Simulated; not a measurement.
# SeEu, PBE with spin-orbit coupling: a self-consistent calculation at fixed positions

Program: an electronic-structure code (development build), plane waves with its own PAW datasets. The cell matches entry 1537358 of the Crystallography Open Database, at 0.974 times its volume per atom.

## Input

Lengths are in Å, energies in eV and positions fractional. Keys for the starting density, mixing and convergence are left out.

```yaml
crystal:
  lattice:
    - [0.0, 3.06186, 3.06186]
    - [3.06186, 0.0, 3.06186]
    - [3.06186, 3.06186, 0.0]
  atoms:
    - { symbol: Se, position: [0.5, 0.5, 0.5] }
    - { symbol: Eu, position: [0.0, 0.0, 0.0], spin: 7, spin_axis: [-0.55096, 0.43177, -0.71416] }
kpoints:
  mp_grid: { grid: [5, 5, 5], shift: [0.0, 0.0, 0.0] }
magnetization:
  noncollinear: true
  spin_orbit: true
scf:
  occupations: { method: fermi_dirac }
hamiltonian:
  pseudopotentials: { kind: paw_fr }
  xc: pbe
basis:
  ecutwfc: 420
```

## Result

- Free energy: -14249.1101 eV per cell, -7124.5551 eV per atom (its zero depends on the PAW datasets)
- Energy extrapolated to zero smearing: -14249.0856 eV per cell
- Valence electrons: 33
- k-points at the start of the run: 63
- Spin: spinor wavefunctions
- Total spin moment of the cell: about (-4.1, 3.7, -4.1) μB

Electrons near each atom are the smooth valence density's integral over a sphere (radii in Å: Se 1.40, Eu 1.40). The spheres may overlap, only waves up to 11 Å⁻¹ are summed, and the values aren't ionic charges. The spin moments are the program's own, under a smooth weight round each atom that overlaps its neighbours', so an atom can show some of a neighbour's spin and they needn't add up to the total.

| Atom | Electrons | Spin moment (x, y, z), μB |
|---|---|---|
| Se 1 | 15.07 | 0.02, -0.02, 0.02 |
| Eu 2 | 14.77 | -3.76, 3.43, -3.82 |

Long-wave Fourier components of the smooth valence density, as its integral over the cell times exp(-iG·r), in electrons:

| h k l | d, Å | Re | Im |
|---|---|---|---|
| 0 0 1 | 3.535 | -1.01 | 0.00 |
| 0 1 0 | 3.535 | -1.01 | 0.00 |
| 1 0 0 | 3.535 | -1.01 | 0.00 |
| 1 1 1 | 3.535 | -1.01 | 0.00 |
| 0 1 1 | 3.062 | 21.0 | 0.00 |
| 1 0 1 | 3.062 | 21.0 | 0.00 |
| 1 1 0 | 3.062 | 21.0 | 0.00 |
| 1 2 1 | 2.165 | 15.2 | 0.00 |
| 2 1 1 | 2.165 | 15.2 | 0.00 |
| 0 1 -1 | 2.165 | 15.2 | 0.00 |
| 1 0 -1 | 2.165 | 15.2 | 0.00 |
| 1 1 2 | 2.165 | 15.2 | 0.00 |
| 1 -1 0 | 2.165 | 15.2 | 0.00 |
| 0 1 2 | 1.846 | -1.82 | 0.00 |

This state isn't known to be the ground state.
